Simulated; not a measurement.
# YCuO2, HSE06: a self-consistent calculation at fixed positions

Program: an electronic-structure code (development build), plane waves with its own PAW datasets. The cell is a known structure type with other elements put in, then strained and with its atoms displaced. It was generated, and needn't be a real material.

## Input

Lengths are in Å, energies in eV and positions fractional. Keys for the starting density, mixing and convergence are left out.

```yaml
crystal:
  lattice:
    - [4.015767, -0.023215, -0.069121]
    - [-0.023215, 3.875839, 0.020376]
    - [-0.056953, 0.01679, 3.191284]
  atoms:
    - { symbol: "Y", position: [0.515614, 0.51193, 0.502507] }
    - { symbol: Cu, position: [0.991647, 0.997607, 0.995306], spin: 1.0 }
    - { symbol: O, position: [0.007041, 0.521004, 0.997143] }
    - { symbol: O, position: [0.488623, 0.995239, 0.01679] }
kpoints:
  mp_grid: { grid: [3, 3, 3], shift: [0, 0, 0] }
magnetization:
  spin_polarized: true
scf:
  occupations: { method: fermi_dirac }
hamiltonian:
  pseudopotentials: { kind: paw }
  xc: hse06
basis:
  ecutwfc: 420
```

## Result

The hybrid ran on the mesh above. Its free energy and density were then corrected to a 5×5×6 mesh, by adding the change that a PBE run showed between the two meshes.

- Free energy: -11612.5902 eV per cell, -2903.1475 eV per atom (its zero depends on the PAW datasets)
- Valence electrons: 42
- k-points at the start of the run: 14
- Spin: collinear
- Total spin moment of the cell: about -0.1 μB

Electrons near each atom are the smooth valence density's integral over a sphere (radii in Å: Y 1.40, Cu 1.40, O 0.95). The spheres may overlap, only waves up to 11 Å⁻¹ are summed, and the values aren't ionic charges. The spin moments are the program's own, from other spheres that don't overlap.

| Atom | Electrons | Spin moment, μB |
|---|---|---|
| Y 1 | 8.74 | -0.01 |
| Cu 2 | 19.28 | 0.13 |
| O 3 | 5.74 | 0.04 |
| O 4 | 5.73 | 0.04 |

Long-wave Fourier components of the smooth valence density, as the integral over the cell of the density times exp(-iG·r), in electrons:

| h k l | d, Å | Re | Im |
|---|---|---|---|
| 1 0 0 | 4.014 | 9.41 | 0.93 |
| 0 1 0 | 3.876 | 9.49 | 1.57 |
| 0 0 1 | 3.190 | 18.8 | 0.12 |
| 1 -1 0 | 2.804 | 10.3 | -0.12 |
| 1 1 0 | 2.772 | 10.2 | 0.45 |
| 1 0 -1 | 2.541 | 17.7 | -0.99 |
| 0 1 1 | 2.475 | 17.3 | 0.36 |
| 1 0 1 | 2.456 | 17.1 | 0.67 |
| 0 1 -1 | 2.451 | 17.2 | 0.66 |
| 1 -1 -1 | 2.140 | 2.26 | -0.59 |
| 1 1 -1 | 2.110 | 2.46 | 0.90 |
| 1 1 1 | 2.075 | 2.45 | 2.23 |
| 1 -1 1 | 2.074 | 2.43 | 0.79 |
| 2 0 0 | 2.007 | 20.3 | 0.83 |

This state isn't known to be the ground state. The atoms' spin moments are those before the correction to the finer mesh.
